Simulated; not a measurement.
# Rh4Tl2Cd2, PBE: a self-consistent calculation at fixed positions

Program: an electronic-structure code (development build), plane waves with its own PAW datasets. The cell is a known structure type with other elements put in, then strained and with its atoms displaced. It was generated, and needn't be a real material.

## Input

Lengths are in Å, energies in eV and positions fractional. Keys for the starting density, mixing and convergence are left out.

```yaml
crystal:
  lattice:
    - [0.013758, 5.453531, -0.029664]
    - [5.364879, 0.013758, 0.072281]
    - [2.617439, 2.763143, -5.181307]
  atoms:
    - { symbol: Rh, position: [0.376338, 0.369877, 0.762616] }
    - { symbol: Rh, position: [0.657322, 0.121455, 0.240503] }
    - { symbol: Rh, position: [0.868212, 0.894979, 0.764526] }
    - { symbol: Rh, position: [0.106932, 0.610003, 0.273844] }
    - { symbol: Tl, position: [0.510365, 0.492423, 0.001623] }
    - { symbol: Tl, position: [0.247109, 0.769035, 0.492874] }
    - { symbol: Cd, position: [0.02343, 0.002078, 0.979492] }
    - { symbol: Cd, position: [0.75797, 0.251287, 0.507908] }
kpoints:
  mp_grid: { grid: [4, 4, 4], shift: [0.5, 0.5, 0.0] }
magnetization:
  spin_polarized: false
scf:
  occupations: { method: fermi_dirac, width: 0.0843 }
  lower_state_search: "off"
hamiltonian:
  pseudopotentials: { kind: paw }
  xc: pbe
basis:
  ecutwfc: 420
```

## Result

- Free energy: -64991.8194 eV per cell, -8123.9774 eV per atom (its zero depends on the PAW datasets)
- Energy extrapolated to zero smearing: -64991.7749 eV per cell
- Valence electrons: 134
- k-points at the start of the run: 32
- Spin: not polarised

Electrons near each atom are the smooth valence density's integral over a sphere (radii in Å: Rh 1.40, Tl 1.40, Cd 1.40). The spheres may overlap, only waves up to 11 Å⁻¹ are summed, and the values aren't ionic charges.

| Atom | Electrons |
|---|---|
| Rh 1 | 16.88 |
| Rh 2 | 16.79 |
| Rh 3 | 17.04 |
| Rh 4 | 16.89 |
| Tl 5 | 12.03 |
| Tl 6 | 11.97 |
| Cd 7 | 19.82 |
| Cd 8 | 19.74 |

Long-wave Fourier components of the smooth valence density, as its integral over the cell times exp(-iG·r), in electrons:

| h k l | d, Å | Re | Im |
|---|---|---|---|
| 0 0 1 | 5.201 | 1.06 | 2.58 |
| 1 0 1 | 4.852 | 5.22 | -7.98 |
| 0 1 0 | 4.821 | 8.83 | -10.1 |
| 1 0 0 | 4.808 | 10.6 | 8.61 |
| 0 1 1 | 4.715 | 10.3 | 8.61 |
| 1 1 1 | 3.834 | 0.18 | 3.54 |
| 1 -1 0 | 3.814 | 0.04 | 0.64 |
| 1 -1 1 | 3.116 | 45.3 | 43.1 |
| 1 1 0 | 3.103 | 41.8 | 40.0 |
| 1 1 2 | 3.069 | 35.0 | -44.5 |
| 1 -1 -1 | 3.036 | 42.4 | -46.0 |
| 0 1 -1 | 2.949 | 5.99 | 1.29 |
| 1 0 2 | 2.941 | 10.2 | 8.85 |
| 1 0 -1 | 2.911 | 2.73 | -5.36 |

This state isn't known to be the ground state.
